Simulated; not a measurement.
# PdH, r2SCAN: a self-consistent calculation at fixed positions

Program: an electronic-structure code (development build), plane waves with its own PAW datasets. The cell is a known structure type with other elements put in, at an estimated volume. It was generated, and needn't be a real material.

## Input

Lengths are in Å, energies in eV and positions fractional. Keys for the starting density, mixing and convergence are left out.

```yaml
crystal:
  lattice:
    - [2.745882, 0.0, 0.0]
    - [0.0, 2.745882, 0.0]
    - [0.0, 0.0, 2.745882]
  atoms:
    - { symbol: Pd, position: [0.5, 0.5, 0.5] }
    - { symbol: H, position: [0.0, 0.0, 0.0] }
kpoints:
  mp_grid: { grid: [7, 7, 7], shift: [0.5, 0.5, 0.5] }
magnetization:
  spin_polarized: false
scf:
  occupations: { method: fermi_dirac, width: 0.0166 }
  lower_state_search: "off"
hamiltonian:
  pseudopotentials: { kind: paw }
  xc: r2scan
basis:
  ecutwfc: 500
```

## Result

- Free energy: -7000.7173 eV per cell, -3500.3586 eV per atom (its zero depends on the PAW datasets)
- Energy extrapolated to zero smearing: -7000.7166 eV per cell
- Valence electrons: 19
- k-points at the start of the run: 20
- Spin: not polarised

Electrons near each atom are the smooth valence density's integral over a sphere (radii in Å: Pd 1.40, H 0.66). The spheres may overlap, only waves up to 11 Å⁻¹ are summed, and the values aren't ionic charges.

| Atom | Electrons |
|---|---|
| Pd 1 | 17.21 |
| H 2 | 0.48 |

Long-wave Fourier components of the smooth valence density, as the integral over the cell of the density times exp(-iG·r), in electrons:

| h k l | d, Å | Re | Im |
|---|---|---|---|
| 0 0 1 | 2.746 | -10.3 | 0.00 |
| 0 1 0 | 2.746 | -10.3 | 0.00 |
| 1 0 0 | 2.746 | -10.3 | 0.00 |
| 0 1 1 | 1.942 | 7.43 | 0.00 |
| 0 1 -1 | 1.942 | 7.43 | 0.00 |
| 1 0 1 | 1.942 | 7.43 | 0.00 |
| 1 0 -1 | 1.942 | 7.43 | 0.00 |
| 1 1 0 | 1.942 | 7.43 | 0.00 |
| 1 -1 0 | 1.942 | 7.43 | 0.00 |
| 1 1 1 | 1.585 | -4.66 | 0.00 |
| 1 1 -1 | 1.585 | -4.66 | 0.00 |
| 1 -1 1 | 1.585 | -4.66 | 0.00 |
| 1 -1 -1 | 1.585 | -4.66 | 0.00 |
| 0 0 2 | 1.373 | 3.43 | 0.00 |

This state isn't known to be the ground state.
